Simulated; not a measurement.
# O3PdSr2, a composed functional: a self-consistent calculation at fixed positions

Program: an electronic-structure code (development build), plane waves with its own PAW datasets. The cell is a known structure type with other elements put in, then strained and with its atoms displaced. It was generated, and needn't be a real material. It carries a charge of -1 e.

## Input

Lengths are in Å, energies in eV and positions fractional. Keys for the starting density, mixing and convergence are left out.

```yaml
crystal:
  lattice:
    - [-0.001834, 3.702836, 0.014468]
    - [4.131382, -0.002065, 0.014178]
    - [2.04192, 1.824126, -6.511287]
  atoms:
    - { symbol: O, position: [0.006498, 0.48329, 0.00964], spin: 0.0 }
    - { symbol: Pd, position: [0.013117, 0.022494, 0.97576], spin: 1.0 }
    - { symbol: O, position: [0.147191, 0.135243, 0.693509], spin: 0.0 }
    - { symbol: O, position: [0.841963, 0.801497, 0.369958], spin: 0.0 }
    - { symbol: Sr, position: [0.33214, 0.387658, 0.299452], spin: 0.0 }
    - { symbol: Sr, position: [0.68509, 0.66097, 0.706834], spin: 0.0 }
kpoints:
  mp_grid: { grid: [5, 5, 3], shift: [0, 0, 0] }
magnetization:
  spin_polarized: true
scf:
  occupations: { method: fermi_dirac, width: 0.0584 }
hamiltonian:
  pseudopotentials: { kind: paw }
  xc: { preset: r2scan0, exx: 0.388 }
total_charge: -1
basis:
  ecutwfc: 500
```

## Result

- Free energy: -15791.5361 eV per cell, -2631.9227 eV per atom (its zero depends on the PAW datasets)
- Energy extrapolated to zero smearing: -15791.5361 eV per cell
- Valence electrons: 57
- k-points at the start of the run: 38
- Spin: collinear
- Total spin moment of the cell: about 1.0 μB

Electrons near each atom are the smooth valence density's integral over a sphere (radii in Å: O 0.95, Pd 1.40, Sr 1.40). The spheres may overlap, only waves up to 11 Å⁻¹ are summed, and the values aren't ionic charges. The spin moments are the program's own, from other spheres that don't overlap.

| Atom | Electrons | Spin moment, μB |
|---|---|---|
| O 1 | 5.77 | 0.10 |
| Pd 2 | 17.86 | 0.60 |
| O 3 | 5.81 | 0.09 |
| O 4 | 5.71 | 0.06 |
| Sr 5 | 8.06 | 0.00 |
| Sr 6 | 8.20 | 0.00 |

Long-wave Fourier components of the smooth valence density, as the integral over the cell of the density times exp(-iG·r), in electrons:

| h k l | d, Å | Re | Im |
|---|---|---|---|
| 0 0 1 | 6.525 | 11.2 | 3.42 |
| 0 1 0 | 3.947 | 5.81 | -0.17 |
| 0 1 1 | 3.931 | 7.18 | 0.99 |
| 1 0 0 | 3.570 | 19.0 | -0.73 |
| 1 0 1 | 3.555 | 13.8 | 0.27 |
| 0 0 2 | 3.263 | 4.24 | 5.14 |
| 0 1 -1 | 3.006 | 6.56 | -8.86 |
| 0 1 2 | 2.985 | 6.62 | 2.07 |
| 1 0 -1 | 2.831 | 15.1 | -4.75 |
| 1 0 2 | 2.809 | 14.3 | 4.06 |
| 1 -1 0 | 2.759 | 23.2 | 0.61 |
| 1 1 1 | 2.756 | 23.3 | -2.34 |
| 1 1 0 | 2.548 | -0.47 | -2.69 |
| 1 -1 -1 | 2.542 | -1.52 | -1.17 |

This state isn't known to be the ground state.
